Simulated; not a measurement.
# C8Sc6Rh2, PBE: a self-consistent calculation at fixed positions

Program: an electronic-structure code (development build), plane waves with its own PAW datasets. The cell is strained, with displaced atoms. It was generated, and needn't be a real material.

## Input

Lengths are in Å, energies in eV and positions fractional. Keys for the starting density, mixing and convergence are left out.

```yaml
crystal:
  lattice:
    - [5.432474, 0.165091, -0.037311]
    - [2.535602, -6.011529, 0.006794]
    - [1.540537, 0.068077, -5.589016]
  atoms:
    - { symbol: C, position: [0.293915, 0.245459, 0.929042] }
    - { symbol: C, position: [0.441395, 0.257091, 0.085477] }
    - { symbol: C, position: [0.764233, 0.728898, 0.077444] }
    - { symbol: C, position: [0.54317, 0.760531, 0.943931] }
    - { symbol: Sc, position: [0.310805, 0.416052, 0.503928] }
    - { symbol: Sc, position: [0.68564, 0.623474, 0.48208] }
    - { symbol: Sc, position: [0.75712, 0.989166, 0.751363] }
    - { symbol: Sc, position: [0.233431, 0.010996, 0.255653] }
    - { symbol: C, position: [0.06118, 0.709811, 0.379832] }
    - { symbol: C, position: [0.199258, 0.763565, 0.583368] }
    - { symbol: C, position: [0.939415, 0.2692, 0.561382] }
    - { symbol: C, position: [0.822078, 0.261162, 0.422577] }
    - { symbol: Rh, position: [0.254167, 0.989107, 0.744724] }
    - { symbol: Rh, position: [0.742272, 0.006637, 0.260995] }
    - { symbol: Sc, position: [0.162252, 0.641993, 0.991993] }
    - { symbol: Sc, position: [0.781575, 0.399821, 0.004039] }
kpoints:
  mp_grid: { grid: [4, 3, 3], shift: [0.5, 0.5, 0.5] }
magnetization:
  spin_polarized: false
scf:
  occupations: { method: fermi_dirac }
  lower_state_search: "off"
hamiltonian:
  pseudopotentials: { kind: paw }
  xc: pbe
basis:
  ecutwfc: 420
```

## Result

- Free energy: -27631.0691 eV per cell, -1726.9418 eV per atom (its zero depends on the PAW datasets)
- Energy extrapolated to zero smearing: -27630.9687 eV per cell
- Valence electrons: 132
- k-points at the start of the run: 18
- Spin: not polarised

Electrons near each atom are the smooth valence density's integral over a sphere (radii in Å: C 1.06, Sc 1.40, Rh 1.40). The spheres may overlap, only waves up to 11 Å⁻¹ are summed, and the values aren't ionic charges.

| Atom | Electrons |
|---|---|
| C 1 | 4.15 |
| C 2 | 4.18 |
| C 3 | 4.15 |
| C 4 | 3.96 |
| Sc 5 | 9.94 |
| Sc 6 | 10.01 |
| Sc 7 | 9.96 |
| Sc 8 | 10.03 |
| C 9 | 3.90 |
| C 10 | 4.03 |
| C 11 | 4.63 |
| C 12 | 4.72 |
| Rh 13 | 16.69 |
| Rh 14 | 16.60 |
| Sc 15 | 10.23 |
| Sc 16 | 9.86 |

Long-wave Fourier components of the smooth valence density, as its integral over the cell times exp(-iG·r), in electrons:

| h k l | d, Å | Re | Im |
|---|---|---|---|
| 0 1 0 | 6.086 | 19.0 | 4.04 |
| 0 0 1 | 5.578 | -1.02 | -2.23 |
| 1 0 0 | 4.898 | 1.65 | 0.62 |
| 1 1 0 | 4.704 | 1.40 | 0.73 |
| 1 0 1 | 4.266 | 15.1 | -0.05 |
| 0 1 -1 | 4.128 | 2.11 | -0.47 |
| 1 1 1 | 4.121 | 10.2 | 2.34 |
| 0 1 1 | 4.097 | -1.77 | 2.32 |
| 1 -1 0 | 3.294 | -1.39 | -3.13 |
| 1 0 -1 | 3.284 | -13.7 | 1.25 |
| 1 1 -1 | 3.232 | -13.6 | 0.24 |
| 1 2 0 | 3.120 | -2.17 | -1.94 |
| 1 -1 1 | 3.086 | -5.51 | -7.76 |
| 0 2 0 | 3.043 | 19.6 | -0.74 |

This state isn't known to be the ground state.
